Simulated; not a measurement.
# O12Ba4Mo2Mn2, r2SCAN: a self-consistent calculation at fixed positions

Program: an electronic-structure code (development build), plane waves with its own PAW datasets. The cell is a slab in vacuum. It was generated, and needn't be a real material.

## Input

Lengths are in Å, energies in eV and positions fractional. Keys for the starting density, mixing and convergence are left out.

```yaml
crystal:
  lattice:
    - [5.682409, 0.0, 0.0]
    - [2.925815, -5.154012, 0.0]
    - [0.0, 0.0, 18.708618]
  atoms:
    - { symbol: O, position: [0.48, 0.462822, 0.162468], spin: 0.0 }
    - { symbol: O, position: [0.823569, 0.805573, 0.398216], spin: 0.0 }
    - { symbol: O, position: [0.305997, 0.785557, 0.03633], spin: 0.0 }
    - { symbol: O, position: [0.623919, 0.121675, 0.275994], spin: 0.0 }
    - { symbol: O, position: [0.784573, 0.774761, 0.032995], spin: 0.0 }
    - { symbol: O, position: [0.105556, 0.141363, 0.289483], spin: 0.0 }
    - { symbol: O, position: [0.961178, 0.478352, 0.155306], spin: 0.0 }
    - { symbol: O, position: [0.282022, 0.819474, 0.401425], spin: 0.0 }
    - { symbol: O, position: [0.81002, 0.2843, 0.036436], spin: 0.0 }
    - { symbol: O, position: [0.098166, 0.662942, 0.288559], spin: 0.0 }
    - { symbol: O, position: [0.459515, 0.956621, 0.154973], spin: 0.0 }
    - { symbol: O, position: [0.810797, 0.268954, 0.404579], spin: 0.0 }
    - { symbol: Ba, position: [0.295176, 0.29948, 0.027526], spin: 0.0 }
    - { symbol: Ba, position: [0.636272, 0.631213, 0.27319], spin: 0.0 }
    - { symbol: Ba, position: [0.936186, 0.991233, 0.148076], spin: 0.0 }
    - { symbol: Ba, position: [0.259041, 0.310797, 0.396169], spin: 0.0 }
    - { symbol: Mo, position: [0.635323, 0.607407, 0.101252], spin: 2.0 }
    - { symbol: Mo, position: [0.957286, 0.99454, 0.351481], spin: -2.0 }
    - { symbol: Mn, position: [0.287646, 0.285809, 0.222833], spin: 4.5 }
    - { symbol: Mn, position: [0.692388, 0.640241, 0.459816], spin: -4.5 }
kpoints:
  mp_grid: { grid: [4, 4, 1], shift: [0.5, 0.0, 0.0] }
magnetization:
  spin_polarized: true
scf:
  occupations: { method: fermi_dirac }
hamiltonian:
  pseudopotentials: { kind: paw }
  xc: r2scan
basis:
  ecutwfc: 500
```

## Result

- Free energy: -48437.7527 eV per cell, -2421.8876 eV per atom (its zero depends on the PAW datasets)
- Energy extrapolated to zero smearing: -48437.7002 eV per cell
- Valence electrons: 170
- k-points at the start of the run: 8
- Spin: collinear
- Total spin moment of the cell: about -1.9 μB

Electrons near each atom are the smooth valence density's integral over a sphere (radii in Å: O 0.95, Ba 1.40, Mo 1.40, Mn 1.40). The spheres may overlap, only waves up to 11 Å⁻¹ are summed, and the values aren't ionic charges. The spin moments are the program's own, from other spheres that don't overlap.

| Atom | Electrons | Spin moment, μB |
|---|---|---|
| O 1 | 5.76 | 0.02 |
| O 2 | 5.84 | -0.06 |
| O 3 | 5.55 | -0.18 |
| O 4 | 5.69 | 0.00 |
| O 5 | 5.55 | -0.24 |
| O 6 | 5.80 | 0.01 |
| O 7 | 5.76 | -0.01 |
| O 8 | 5.72 | -0.03 |
| O 9 | 5.60 | 0.00 |
| O 10 | 5.68 | 0.00 |
| O 11 | 5.70 | 0.04 |
| O 12 | 5.86 | -0.03 |
| Ba 13 | 7.31 | 0.00 |
| Ba 14 | 7.42 | 0.00 |
| Ba 15 | 7.41 | 0.00 |
| Ba 16 | 7.42 | -0.02 |
| Mo 17 | 13.19 | 0.07 |
| Mo 18 | 14.05 | -0.05 |
| Mn 19 | 14.48 | 3.51 |
| Mn 20 | 14.11 | -3.83 |

Long-wave Fourier components of the smooth valence density, as its integral over the cell times exp(-iG·r), in electrons:

| h k l | d, Å | Re | Im |
|---|---|---|---|
| 0 0 1 | 18.709 | 6.27 | -109 |
| 0 0 2 | 9.354 | -2.53 | 1.94 |
| 0 0 3 | 6.236 | 8.36 | -35.2 |
| 0 1 0 | 5.154 | -7.28 | 4.10 |
| 1 1 0 | 5.011 | -7.64 | -13.6 |
| 0 1 1 | 4.969 | -11.8 | -6.24 |
| 0 1 -1 | 4.969 | -1.91 | -6.22 |
| 1 0 0 | 4.942 | -0.33 | 12.0 |
| 1 1 1 | 4.840 | -3.38 | 4.41 |
| 1 1 -1 | 4.840 | -0.56 | -4.03 |
| 1 0 1 | 4.778 | -10.8 | -9.12 |
| 1 0 -1 | 4.778 | -11.1 | -4.44 |
| 0 0 4 | 4.677 | -4.41 | 2.72 |
| 0 1 2 | 4.514 | -11.8 | 35.4 |

This state isn't known to be the ground state.
